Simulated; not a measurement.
# H4N2Zn2Br4, a composed functional: a self-consistent calculation at fixed positions

Program: an electronic-structure code (development build), plane waves with its own PAW datasets. The system is an isolated atom, molecule or cluster in a periodic box.

## Input

Lengths are in Å, energies in eV and positions fractional. Keys for the starting density, mixing and convergence are left out.

```yaml
crystal:
  lattice:
    - [13.965011, 0.0, 0.0]
    - [0.0, 12.426065, 0.0]
    - [0.0, 0.0, 11.624452]
  atoms:
    - { symbol: H, position: [0.520529596, 0.395246, 0.314554103] }
    - { symbol: "N", position: [0.501193108, 0.438212575, 0.39683891] }
    - { symbol: "N", position: [0.595686073, 0.458947519, 0.448421385] }
    - { symbol: H, position: [0.482696142, 0.520353515, 0.362681659] }
    - { symbol: H, position: [0.647503309, 0.431240313, 0.384995947] }
    - { symbol: H, position: [0.599878393, 0.393490646, 0.516098955] }
    - { symbol: Zn, position: [0.613481905, 0.608541048, 0.548450941] }
    - { symbol: Zn, position: [0.38309727, 0.395448175, 0.508986056] }
    - { symbol: Br, position: [0.261834314, 0.490985159, 0.37166719] }
    - { symbol: Br, position: [0.506593047, 0.294262033, 0.651080676] }
    - { symbol: Br, position: [0.492222475, 0.705737967, 0.410782434] }
    - { symbol: Br, position: [0.738165686, 0.508374893, 0.685445897] }
kpoints:
  mp_grid: { grid: [1, 1, 1], shift: [0, 0, 0] }
magnetization:
  spin_polarized: false
scf:
  occupations: { method: gaussian, width: 0.0169 }
hamiltonian:
  pseudopotentials: { kind: paw }
  xc: { preset: r2scan0, exx: 0.39 }
total_charge: 1
basis:
  ecutwfc: 500
```

## Result

- Free energy: -18641.9442 eV per cell, -1553.4953 eV per atom (its zero depends on the PAW datasets)
- Valence electrons: 65
- k-points at the start of the run: 1
- Spin: not polarised

Electrons near each atom are the smooth valence density's integral over a sphere (radii in Å: H 0.66, N 1.02, Zn 1.40, Br 1.40). The spheres may overlap, only waves up to 11 Å⁻¹ are summed, and the values aren't ionic charges.

| Atom | Electrons |
|---|---|
| H 1 | 0.78 |
| N 2 | 5.29 |
| N 3 | 5.31 |
| H 4 | 0.78 |
| H 5 | 0.84 |
| H 6 | 0.77 |
| Zn 7 | 10.72 |
| Zn 8 | 10.74 |
| Br 9 | 5.90 |
| Br 10 | 5.93 |
| Br 11 | 5.96 |
| Br 12 | 5.88 |

Long-wave Fourier components of the smooth valence density, as its integral over the cell times exp(-iG·r), in electrons:

| h k l | d, Å | Re | Im |
|---|---|---|---|
| 1 0 0 | 13.965 | -43.6 | 3.78 |
| 0 1 0 | 12.426 | -47.1 | -4.19 |
| 0 0 1 | 11.624 | -49.8 | 0.78 |
| 1 1 0 | 9.283 | 20.6 | 0.22 |
| 1 -1 0 | 9.283 | 36.2 | -6.99 |
| 1 0 1 | 8.934 | 24.1 | -0.14 |
| 1 0 -1 | 8.934 | 46.7 | -2.05 |
| 0 1 1 | 8.489 | 40.1 | 3.13 |
| 0 1 -1 | 8.489 | 32.2 | 1.10 |
| 1 1 1 | 7.254 | -11.2 | -4.90 |
| 1 1 -1 | 7.254 | -22.0 | 3.82 |
| 1 -1 1 | 7.254 | -16.3 | 1.95 |
| 1 -1 -1 | 7.254 | -46.3 | 2.96 |
| 2 0 0 | 6.982 | 10.9 | -5.83 |

This state isn't known to be the ground state.
